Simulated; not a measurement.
# Ti4Si2As4, a composed functional: a self-consistent calculation at fixed positions

Program: an electronic-structure code (development build), plane waves with its own PAW datasets. The cell is a known structure type with other elements put in, then strained and with its atoms displaced. It was generated, and needn't be a real material.

## Input

Lengths are in Å, energies in eV and positions fractional. Keys for the starting density, mixing and convergence are left out.

```yaml
crystal:
  lattice:
    - [-0.010154, -0.003963, 5.351799]
    - [6.010022, -3.139778, 2.666829]
    - [6.028928, 3.156453, -2.689644]
  atoms:
    - { symbol: Ti, position: [0.342094, 0.00621, 0.685232] }
    - { symbol: Ti, position: [0.667872, 0.977883, 0.301166] }
    - { symbol: Ti, position: [0.191738, 0.662185, 0.033709] }
    - { symbol: Ti, position: [0.824612, 0.315712, 0.965417] }
    - { symbol: Si, position: [0.251296, 0.5012, 0.491428] }
    - { symbol: Si, position: [0.75191, 0.491916, 0.495895] }
    - { symbol: As, position: [0.329301, 0.753456, 0.426185] }
    - { symbol: As, position: [0.648328, 0.248682, 0.571469] }
    - { symbol: As, position: [0.159629, 0.430787, 0.735071] }
    - { symbol: As, position: [0.846481, 0.569284, 0.274868] }
kpoints:
  mp_grid: { grid: [5, 3, 3], shift: [0.5, 0.5, 0.0] }
magnetization:
  spin_polarized: false
scf:
  occupations: { method: fermi_dirac }
  lower_state_search: "off"
hamiltonian:
  pseudopotentials: { kind: paw }
  xc:
    exchange: { pbe: { weight: 1.0, kappa: 0.617, mu: 0.1359 } }
    correlation: pbe
basis:
  ecutwfc: 420
```

## Result

- Free energy: -30364.5449 eV per cell, -3036.4545 eV per atom (its zero depends on the PAW datasets)
- Energy extrapolated to zero smearing: -30364.3221 eV per cell
- Valence electrons: 116
- k-points at the start of the run: 23
- Spin: not polarised

Electrons near each atom are the smooth valence density's integral over a sphere (radii in Å: Ti 1.40, Si 1.40, As 1.40). The spheres may overlap, only waves up to 11 Å⁻¹ are summed, and the values aren't ionic charges.

| Atom | Electrons |
|---|---|
| Ti 1 | 10.43 |
| Ti 2 | 10.46 |
| Ti 3 | 10.45 |
| Ti 4 | 10.45 |
| Si 5 | 6.31 |
| Si 6 | 6.06 |
| As 7 | 14.77 |
| As 8 | 14.89 |
| As 9 | 14.88 |
| As 10 | 15.16 |

Long-wave Fourier components of the smooth valence density, as its integral over the cell times exp(-iG·r), in electrons:

| h k l | d, Å | Re | Im |
|---|---|---|---|
| 0 1 1 | 6.019 | 20.4 | -1.01 |
| 0 0 1 | 5.583 | -19.9 | -0.55 |
| 0 1 0 | 5.570 | -18.3 | 0.25 |
| 1 0 -1 | 4.897 | -1.44 | 1.36 |
| 1 1 0 | 4.883 | 0.15 | 1.79 |
| 1 1 -1 | 4.080 | 0.89 | -0.17 |
| 1 0 0 | 4.074 | -1.65 | -1.21 |
| 0 1 2 | 3.388 | -16.7 | -3.32 |
| 1 0 -2 | 3.385 | -2.03 | -3.98 |
| 0 2 1 | 3.379 | -15.8 | -1.88 |
| 1 -1 -1 | 3.375 | 7.15 | 4.33 |
| 1 1 1 | 3.372 | -3.04 | 0.10 |
| 1 2 0 | 3.370 | 7.76 | -1.83 |
| 1 -1 -2 | 3.216 | -4.49 | -0.78 |

This state isn't known to be the ground state.
